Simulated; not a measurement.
# Ru2O4, BLYP: a self-consistent calculation at fixed positions

Program: an electronic-structure code (development build), plane waves with its own PAW datasets. The cell is strained, with displaced atoms. It was generated, and needn't be a real material.

## Input

Lengths are in Å, energies in eV and positions fractional. Keys for the starting density, mixing and convergence are left out.

```yaml
crystal:
  lattice:
    - [4.253997, -0.015874, 0.113862]
    - [-0.015691, 4.501664, 0.013611]
    - [0.078507, 0.009494, 3.056426]
  atoms:
    - { symbol: Ru, position: [0.00221, 0.018551, 0.055692], spin: 2, spin_axis: [0.449, -0.88926, -0.08726] }
    - { symbol: Ru, position: [0.469215, 0.537172, 0.491287], spin: 2, spin_axis: [-0.98896, 0.12945, 0.0721] }
    - { symbol: O, position: [0.302719, 0.336035, 0.030877] }
    - { symbol: O, position: [0.644356, 0.7177, 0.993139] }
    - { symbol: O, position: [0.818547, 0.182249, 0.51466] }
    - { symbol: O, position: [0.192377, 0.7742, 0.506926] }
kpoints:
  mp_grid: { grid: [4, 4, 6], shift: [0.5, 0.5, 0.0] }
magnetization:
  noncollinear: true
  spin_orbit: false
scf:
  occupations: { method: fermi_dirac }
hamiltonian:
  pseudopotentials: { kind: paw }
  xc: blyp
basis:
  ecutwfc: 420
```

## Result

- Free energy: -14055.7765 eV per cell, -2342.6294 eV per atom (its zero depends on the PAW datasets)
- Energy extrapolated to zero smearing: -14055.7200 eV per cell
- Valence electrons: 56
- k-points at the start of the run: 48
- Spin: spinor wavefunctions, with every site's spin moment under 0.01 μB

Electrons near each atom are the smooth valence density's integral over a sphere (radii in Å: Ru 1.40, O 0.95). The spheres may overlap, only waves up to 11 Å⁻¹ are summed, and the values aren't ionic charges.

| Atom | Electrons |
|---|---|
| Ru 1 | 16.19 |
| Ru 2 | 17.20 |
| O 3 | 5.89 |
| O 4 | 5.87 |
| O 5 | 5.86 |
| O 6 | 6.09 |

Long-wave Fourier components of the smooth valence density, as the integral over the cell of the density times exp(-iG·r), in electrons:

| h k l | d, Å | Re | Im |
|---|---|---|---|
| 0 1 0 | 4.502 | -0.52 | 2.44 |
| 1 0 0 | 4.250 | -0.66 | -3.39 |
| 1 -1 0 | 3.102 | 20.2 | 9.25 |
| 1 1 0 | 3.079 | 22.3 | -0.72 |
| 0 0 1 | 3.053 | -0.52 | -3.92 |
| 1 0 1 | 2.544 | 7.66 | -0.98 |
| 0 1 1 | 2.534 | 9.50 | -4.32 |
| 0 1 -1 | 2.519 | 11.1 | -0.70 |
| 1 0 -1 | 2.420 | 9.34 | 2.83 |
| 0 2 0 | 2.251 | 2.46 | -4.63 |
| 1 1 1 | 2.215 | -11.3 | -3.24 |
| 1 -1 1 | 2.214 | 12.0 | -4.42 |
| 1 -1 -1 | 2.140 | 11.0 | 2.51 |
| 2 0 0 | 2.125 | 4.37 | 1.41 |

This state isn't known to be the ground state.
